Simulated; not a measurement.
# Mn2Se2, PBE: a self-consistent calculation at fixed positions

Program: an electronic-structure code (development build), plane waves with its own PAW datasets. The cell is a known structure type with other elements put in, at an estimated volume. It was generated, and needn't be a real material.

## Input

Lengths are in Å, energies in eV and positions fractional. Keys for the starting density, mixing and convergence are left out.

```yaml
crystal:
  lattice:
    - [0.0, 5.587156, 5.587156]
    - [2.793578, 0.0, 2.793578]
    - [2.793578, 2.793578, 0.0]
  atoms:
    - { symbol: Mn, position: [0.0, 0.0, 0.0], spin: 2.57, spin_axis: [0.0, 0.0, 1.0] }
    - { symbol: Se, position: [0.125, 0.25, 0.25] }
    - { symbol: Mn, position: [0.5, 0.0, 0.0], spin: 2.57, spin_axis: [0.17849, 0.0, -0.98394] }
    - { symbol: Se, position: [0.625, 0.25, 0.25] }
kpoints:
  mp_grid: { grid: [3, 6, 6], shift: [0.0, 0.0, 0.0] }
magnetization:
  noncollinear: true
  spin_orbit: false
scf:
  occupations: { method: fermi_dirac }
hamiltonian:
  pseudopotentials: { kind: paw }
  xc: pbe
basis:
  ecutwfc: 420
```

## Result

The moments were held by a constraint that the input above leaves out: spin_locking {"lock_directions": true}.

- Free energy: -18737.2461 eV per cell, -4684.3115 eV per atom (its zero depends on the PAW datasets)
- Energy extrapolated to zero smearing: -18737.2341 eV per cell
- Valence electrons: 62
- k-points at the start of the run: 108 (the crystal's symmetry wasn't imposed)
- Spin: spinor wavefunctions
- Total spin moment of the cell: about (0.8, 0.0, 0.1) μB

Electrons near each atom are the smooth valence density's integral over a sphere (radii in Å: Mn 1.40, Se 1.40). The spheres may overlap, only waves up to 11 Å⁻¹ are summed, and the values aren't ionic charges. The spin moments are the program's own, under a smooth weight round each atom that overlaps its neighbours', so an atom can show some of a neighbour's spin and they needn't add up to the total.

| Atom | Electrons | Spin moment (x, y, z), μB |
|---|---|---|
| Mn 1 | 14.31 | 0.00, 0.00, 3.71 |
| Se 2 | 15.28 | 0.01, 0.00, 0.11 |
| Mn 3 | 14.31 | 0.66, 0.00, -3.65 |
| Se 4 | 15.28 | 0.03, 0.00, -0.10 |

Long-wave Fourier components of the smooth valence density, as its integral over the cell times exp(-iG·r), in electrons:

| h k l | d, Å | Re | Im |
|---|---|---|---|
| 0 1 0 | 3.226 | 21.5 | -22.9 |
| 2 0 0 | 3.226 | 21.5 | -22.8 |
| 2 1 1 | 3.226 | 21.5 | 22.9 |
| 0 0 1 | 3.226 | 21.5 | -22.9 |
| 0 1 1 | 2.794 | -0.97 | -0.01 |
| 2 0 1 | 2.794 | -0.97 | 0.01 |
| 2 1 0 | 2.794 | -0.97 | 0.01 |
| 2 -1 0 | 1.975 | 30.3 | 0.01 |
| 0 1 -1 | 1.975 | 30.3 | 0.00 |
| 2 0 -1 | 1.975 | 30.3 | 0.01 |
| 2 1 2 | 1.975 | 30.3 | 0.00 |
| 2 2 1 | 1.975 | 30.3 | 0.00 |
| 4 1 1 | 1.975 | 30.3 | 0.01 |
| 2 -1 1 | 1.685 | 12.4 | -12.8 |
